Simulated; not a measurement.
# Se2CoRb, r2SCAN with spin-orbit coupling: a self-consistent calculation at fixed positions

Program: an electronic-structure code (development build), plane waves with its own PAW datasets. The cell is a known structure type with other elements put in, then strained and with its atoms displaced. It was generated, and needn't be a real material.

## Input

Lengths are in Å, energies in eV and positions fractional. Keys for the starting density, mixing and convergence are left out.

```yaml
crystal:
  lattice:
    - [3.998679, 0.004794, 0.121381]
    - [-1.995188, 3.413889, 0.065608]
    - [0.228604, -1.999531, 7.4896]
  atoms:
    - { symbol: Se, position: [0.228861, 0.443311, 0.701551] }
    - { symbol: Se, position: [0.752303, 0.534954, 0.303864] }
    - { symbol: Co, position: [0.505911, 0.001672, 0.502765] }
    - { symbol: Rb, position: [0.990929, 0.997597, 0.01003] }
kpoints:
  mp_grid: { grid: [5, 5, 3], shift: [0.0, 0.5, 0.5] }
magnetization:
  noncollinear: true
  spin_orbit: true
scf:
  occupations: { method: gaussian, width: 0.0457 }
hamiltonian:
  pseudopotentials: { kind: paw_fr }
  xc: r2scan
basis:
  ecutwfc: 500
```

## Result

- Free energy: -19354.9075 eV per cell, -4838.7269 eV per atom (its zero depends on the PAW datasets)
- Energy extrapolated to zero smearing: -19354.9075 eV per cell
- Valence electrons: 58
- k-points at the start of the run: 38
- Spin: spinor wavefunctions, with every site's spin moment under 0.01 μB

Electrons near each atom are the smooth valence density's integral over a sphere (radii in Å: Se 1.40, Co 1.39, Rb 1.40). The spheres may overlap, only waves up to 11 Å⁻¹ are summed, and the values aren't ionic charges.

| Atom | Electrons |
|---|---|
| Se 1 | 14.90 |
| Se 2 | 14.93 |
| Co 3 | 15.97 |
| Rb 4 | 7.53 |

Long-wave Fourier components of the smooth valence density, as its integral over the cell times exp(-iG·r), in electrons:

| h k l | d, Å | Re | Im |
|---|---|---|---|
| 0 0 1 | 7.548 | -17.9 | -0.05 |
| 0 0 2 | 3.774 | -0.88 | -0.47 |
| 1 0 0 | 3.451 | -6.67 | 0.88 |
| 1 -1 0 | 3.400 | -3.43 | 0.50 |
| 0 1 -1 | 3.336 | -7.66 | 0.33 |
| 0 1 0 | 3.333 | -4.40 | -1.59 |
| 1 -1 1 | 3.312 | -5.26 | -0.08 |
| 1 0 -1 | 3.216 | -4.57 | -1.40 |
| 1 0 1 | 3.067 | 37.3 | 0.14 |
| 1 -1 -1 | 2.924 | 34.8 | 0.45 |
| 0 1 -2 | 2.830 | 35.4 | 2.83 |
| 0 1 1 | 2.825 | 3.62 | 0.78 |
| 1 -1 2 | 2.763 | 0.24 | 0.07 |
| 1 0 -2 | 2.630 | 2.35 | 1.65 |

A later search on this cell and these settings reached a state 111 meV per atom lower, so the state above isn't the ground state.
